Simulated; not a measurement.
# Cu2O6C2H4Ti, revPBE: a self-consistent calculation at fixed positions

Program: an electronic-structure code (development build), plane waves with its own PAW datasets. The cell is a crystal's, with a point defect. It was generated, and needn't be a real material.

## Input

Lengths are in Å, energies in eV and positions fractional. Keys for the starting density, mixing and convergence are left out.

```yaml
crystal:
  lattice:
    - [3.287667, -0.062814, -0.043079]
    - [-0.114519, 5.982956, 0.00877]
    - [-1.589976, 0.03906, 7.454278]
  atoms:
    - { symbol: Cu, position: [0.496325, 0.503508, 0.495841], spin: 1.0 }
    - { symbol: Cu, position: [0.50066, 0.99461, 0.504203], spin: 1.0 }
    - { symbol: O, position: [0.122128, 0.746548, 0.443513] }
    - { symbol: O, position: [0.887348, 0.251954, 0.558217] }
    - { symbol: O, position: [0.423441, 0.442733, 0.232502] }
    - { symbol: O, position: [0.583084, 0.941828, 0.775918] }
    - { symbol: O, position: [0.593445, 0.56288, 0.773171] }
    - { symbol: O, position: [0.418607, 0.062773, 0.229845] }
    - { symbol: C, position: [0.42067, 0.250214, 0.154701] }
    - { symbol: C, position: [0.585879, 0.750853, 0.846804] }
    - { symbol: H, position: [0.405269, 0.251321, 0.007935] }
    - { symbol: H, position: [0.602533, 0.749858, 0.992946] }
    - { symbol: H, position: [0.044401, 0.747174, 0.317774] }
    - { symbol: H, position: [0.959989, 0.251704, 0.684945] }
    - { symbol: Ti, position: [0.149034, 0.655974, 0.99564], spin: 1.0 }
kpoints:
  mp_grid: { grid: [6, 3, 3], shift: [0.0, 0.0, 0.0] }
magnetization:
  spin_polarized: true
scf:
  occupations: { method: fermi_dirac }
hamiltonian:
  pseudopotentials: { kind: paw }
  xc: revpbe
total_charge: -2
basis:
  ecutwfc: 420
```

## Result

- Free energy: -19716.8534 eV per cell, -1314.4569 eV per atom (its zero depends on the PAW datasets)
- Energy extrapolated to zero smearing: -19716.7825 eV per cell
- Valence electrons: 100
- k-points at the start of the run: 28
- Spin: collinear
- Total spin moment of the cell: about 1.4 μB

Electrons near each atom are the smooth valence density's integral over a sphere (radii in Å: Cu 1.40, O 0.95, C 1.06, H 0.66, Ti 1.40). The spheres may overlap, only waves up to 11 Å⁻¹ are summed, and the values aren't ionic charges. The spin moments are the program's own, from other spheres that don't overlap.

| Atom | Electrons | Spin moment, μB |
|---|---|---|
| Cu 1 | 19.03 | -0.01 |
| Cu 2 | 19.10 | -0.02 |
| O 3 | 5.96 | 0.01 |
| O 4 | 5.93 | 0.00 |
| O 5 | 5.99 | 0.02 |
| O 6 | 6.03 | 0.00 |
| O 7 | 6.03 | 0.00 |
| O 8 | 6.01 | 0.02 |
| C 9 | 5.53 | 0.02 |
| C 10 | 6.00 | 0.00 |
| H 11 | 0.88 | 0.00 |
| H 12 | 1.02 | 0.00 |
| H 13 | 1.18 | 0.00 |
| H 14 | 1.15 | 0.00 |
| Ti 15 | 11.63 | 0.46 |

Long-wave Fourier components of the smooth valence density, as its integral over the cell times exp(-iG·r), in electrons:

| h k l | d, Å | Re | Im |
|---|---|---|---|
| 0 0 1 | 7.433 | -27.8 | 0.33 |
| 0 1 0 | 5.980 | -5.95 | 9.73 |
| 0 1 1 | 4.664 | -12.9 | 8.16 |
| 0 1 -1 | 4.654 | 2.97 | 6.30 |
| 0 0 2 | 3.716 | 27.6 | 1.13 |
| 1 0 -1 | 3.213 | 35.4 | -5.90 |
| 1 0 0 | 3.205 | -38.5 | -6.07 |
| 0 1 2 | 3.159 | -18.1 | 5.64 |
| 0 1 -2 | 3.153 | 9.26 | 9.20 |
| 0 2 0 | 2.990 | 23.6 | -7.03 |
| 1 -1 -1 | 2.876 | 12.2 | -0.57 |
| 1 -1 0 | 2.869 | -7.42 | 0.74 |
| 1 1 -1 | 2.786 | -16.8 | 8.12 |
| 1 1 0 | 2.782 | 2.18 | 5.85 |

This state isn't known to be the ground state.
